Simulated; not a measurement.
# SnTiCo2, r2SCAN +U: a self-consistent calculation at fixed positions

Program: an electronic-structure code (development build), plane waves with its own PAW datasets. The cell is strained, with displaced atoms. It was generated, and needn't be a real material.

## Input

Lengths are in Å, energies in eV and positions fractional. Keys for the starting density, mixing and convergence are left out.

```yaml
crystal:
  lattice:
    - [0.04809, 3.114138, 3.153566]
    - [3.059016, 0.069722, 3.131933]
    - [3.091001, 3.12449, 0.037737]
  atoms:
    - { symbol: Sn, position: [0.992281, 0.00019, 0.99379] }
    - { symbol: Ti, position: [0.485389, 0.505865, 0.501764] }
    - { symbol: Co, position: [0.26613, 0.216987, 0.261429] }
    - { symbol: Co, position: [0.739559, 0.750717, 0.754357] }
kpoints:
  mp_grid: { grid: [5, 5, 5], shift: [0.0, 0.0, 0.5] }
magnetization:
  spin_polarized: false
scf:
  occupations: { method: cold, width: 0.067 }
  lower_state_search: "off"
hamiltonian:
  pseudopotentials: { kind: paw }
  xc: r2scan
  hubbard:
    projectors: all-electron-ortho-atomic
    sites:
      - { species: Co, l: d, u: 3.75, j: 0.81 }
      - { species: Ti, l: d, u: 3.51, j: 0.46 }
basis:
  ecutwfc: 500
```

## Result

- Free energy: -18799.2587 eV per cell, -4699.8147 eV per atom (its zero depends on the PAW datasets)
- Energy extrapolated to zero smearing: -18799.2590 eV per cell
- Valence electrons: 60
- k-points at the start of the run: 63
- Spin: not polarised

Electrons near each atom are the smooth valence density's integral over a sphere (radii in Å: Sn 1.40, Ti 1.40, Co 1.39). The spheres may overlap, only waves up to 11 Å⁻¹ are summed, and the values aren't ionic charges.

| Atom | Electrons |
|---|---|
| Sn 1 | 12.47 |
| Ti 2 | 10.76 |
| Co 3 | 16.87 |
| Co 4 | 16.85 |

Eigenvalues of the Hubbard occupation matrices (for one spin):

- Ti 2 3d: 0.13 0.14 0.34 0.36 0.39
- Co 3 3d: 0.74 0.80 0.83 0.85 0.86
- Co 4 3d: 0.74 0.79 0.84 0.85 0.86

Long-wave Fourier components of the smooth valence density, as the integral over the cell of the density times exp(-iG·r), in electrons:

| h k l | d, Å | Re | Im |
|---|---|---|---|
| 1 1 1 | 3.623 | 1.15 | 0.45 |
| 0 0 1 | 3.566 | 0.55 | 0.48 |
| 1 0 0 | 3.548 | -1.12 | -0.26 |
| 0 1 0 | 3.515 | 4.06 | 0.59 |
| 1 1 0 | 3.123 | -9.99 | -1.37 |
| 1 0 1 | 3.083 | -9.92 | 3.09 |
| 0 1 1 | 3.050 | -9.99 | -1.38 |
| 2 1 1 | 2.215 | 32.0 | 1.86 |
| 1 1 2 | 2.197 | 31.9 | 0.58 |
| 1 2 1 | 2.188 | 31.5 | 3.32 |
| 1 0 -1 | 2.177 | 31.6 | 1.25 |
| 0 1 -1 | 2.174 | 31.2 | 2.71 |
| 1 -1 0 | 2.141 | 30.6 | -1.44 |
| 2 2 1 | 1.894 | 0.82 | 0.26 |

This state isn't known to be the ground state. Spin polarisation was switched off, and a magnetic state may lie much lower.
